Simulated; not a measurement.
# Cu4Si4O12, PBE +U: a self-consistent calculation at fixed positions

Program: an electronic-structure code (development build), plane waves with its own PAW datasets. The cell is a known structure type with other elements put in, at an estimated volume. It was generated, and needn't be a real material.

## Input

Lengths are in Å, energies in eV and positions fractional. Keys for the starting density, mixing and convergence are left out.

```yaml
crystal:
  lattice:
    - [0.0, 8.39465805, 0.0]
    - [4.84666259, 0.0, 0.0]
    - [-2.4233313, 1.39910601, 4.81197942]
  atoms:
    - { symbol: Cu, position: [0.0, 0.0, 0.0], spin: 1.0 }
    - { symbol: Cu, position: [0.5, 0.5, 0.0], spin: 1.0 }
    - { symbol: Cu, position: [0.25, 0.25, 0.5], spin: 1.0 }
    - { symbol: Cu, position: [0.75, 0.75, 0.5], spin: 1.0 }
    - { symbol: Si, position: [0.375, 0.875, 0.75] }
    - { symbol: Si, position: [0.875, 0.375, 0.75] }
    - { symbol: Si, position: [0.125, 0.625, 0.25] }
    - { symbol: Si, position: [0.625, 0.125, 0.25] }
    - { symbol: O, position: [0.375, 0.153, 0.75] }
    - { symbol: O, position: [0.875, 0.653, 0.75] }
    - { symbol: O, position: [0.014, 0.236, 0.75] }
    - { symbol: O, position: [0.514, 0.736, 0.75] }
    - { symbol: O, position: [0.236, 0.736, 0.75] }
    - { symbol: O, position: [0.736, 0.236, 0.75] }
    - { symbol: O, position: [0.125, 0.347, 0.25] }
    - { symbol: O, position: [0.625, 0.847, 0.25] }
    - { symbol: O, position: [0.486, 0.264, 0.25] }
    - { symbol: O, position: [0.986, 0.764, 0.25] }
    - { symbol: O, position: [0.264, 0.764, 0.25] }
    - { symbol: O, position: [0.764, 0.264, 0.25] }
kpoints:
  mp_grid: { grid: [3, 4, 4], shift: [0.0, 0.0, 0.0] }
magnetization:
  spin_polarized: true
scf:
  occupations: { method: fermi_dirac }
hamiltonian:
  pseudopotentials: { kind: paw }
  xc: pbe
  hubbard:
    projectors: all-electron-ortho-atomic
    sites:
      - { species: Cu, l: d, u_eff: 4.06 }
      - { species: O, l: p, u_eff: 4.8 }
basis:
  ecutwfc: 420
```

## Result

- Free energy: -35807.8859 eV per cell, -1790.3943 eV per atom (its zero depends on the PAW datasets)
- Energy extrapolated to zero smearing: -35807.8854 eV per cell
- Valence electrons: 164
- k-points at the start of the run: 26 (the crystal's symmetry wasn't imposed)
- Spin: collinear
- Total spin moment of the cell: about 4.0 μB

Electrons near each atom are the smooth valence density's integral over a sphere (radii in Å: Cu 1.40, Si 1.40, O 0.95). The spheres may overlap, only waves up to 11 Å⁻¹ are summed, and the values aren't ionic charges. The spin moments are the program's own, from other spheres that don't overlap.

| Atom | Electrons | Spin moment, μB |
|---|---|---|
| Cu 1 | 18.36 | 0.83 |
| Cu 2 | 18.36 | 0.83 |
| Cu 3 | 18.36 | 0.83 |
| Cu 4 | 18.36 | 0.83 |
| Si 5 | 10.92 | 0.00 |
| Si 6 | 10.92 | 0.00 |
| Si 7 | 10.92 | 0.00 |
| Si 8 | 10.92 | 0.00 |
| O 9 | 6.13 | 0.04 |
| O 10 | 6.13 | 0.04 |
| O 11 | 6.13 | 0.04 |
| O 12 | 6.13 | 0.04 |
| O 13 | 6.13 | 0.03 |
| O 14 | 6.13 | 0.03 |
| O 15 | 6.13 | 0.04 |
| O 16 | 6.13 | 0.04 |
| O 17 | 6.13 | 0.04 |
| O 18 | 6.13 | 0.04 |
| O 19 | 6.13 | 0.03 |
| O 20 | 6.13 | 0.03 |

Long-wave Fourier components of the smooth valence density, as its integral over the cell times exp(-iG·r), in electrons:

| h k l | d, Å | Re | Im |
|---|---|---|---|
| 1 1 0 | 4.030 | 0.08 | 0.00 |
| 2 0 0 | 4.030 | -0.08 | 0.00 |
| 1 1 -1 | 3.628 | 42.7 | 0.00 |
| 1 -1 0 | 3.628 | 42.7 | 0.00 |
| 2 0 1 | 3.628 | 42.7 | 0.00 |
| 2 0 -1 | 2.736 | 69.6 | 0.00 |
| 1 -1 2 | 2.736 | 69.5 | 0.00 |
| 1 1 1 | 2.736 | 69.6 | 0.00 |
| 0 2 -1 | 2.423 | 32.7 | 0.00 |
| 3 -1 1 | 2.423 | 32.7 | 0.00 |
| 3 1 0 | 2.423 | 32.9 | 0.00 |
| 0 0 2 | 2.406 | 1.88 | 0.00 |
| 1 1 -2 | 2.379 | -0.22 | 0.00 |
| 2 0 2 | 2.379 | 0.22 | 0.00 |

This state isn't known to be the ground state.
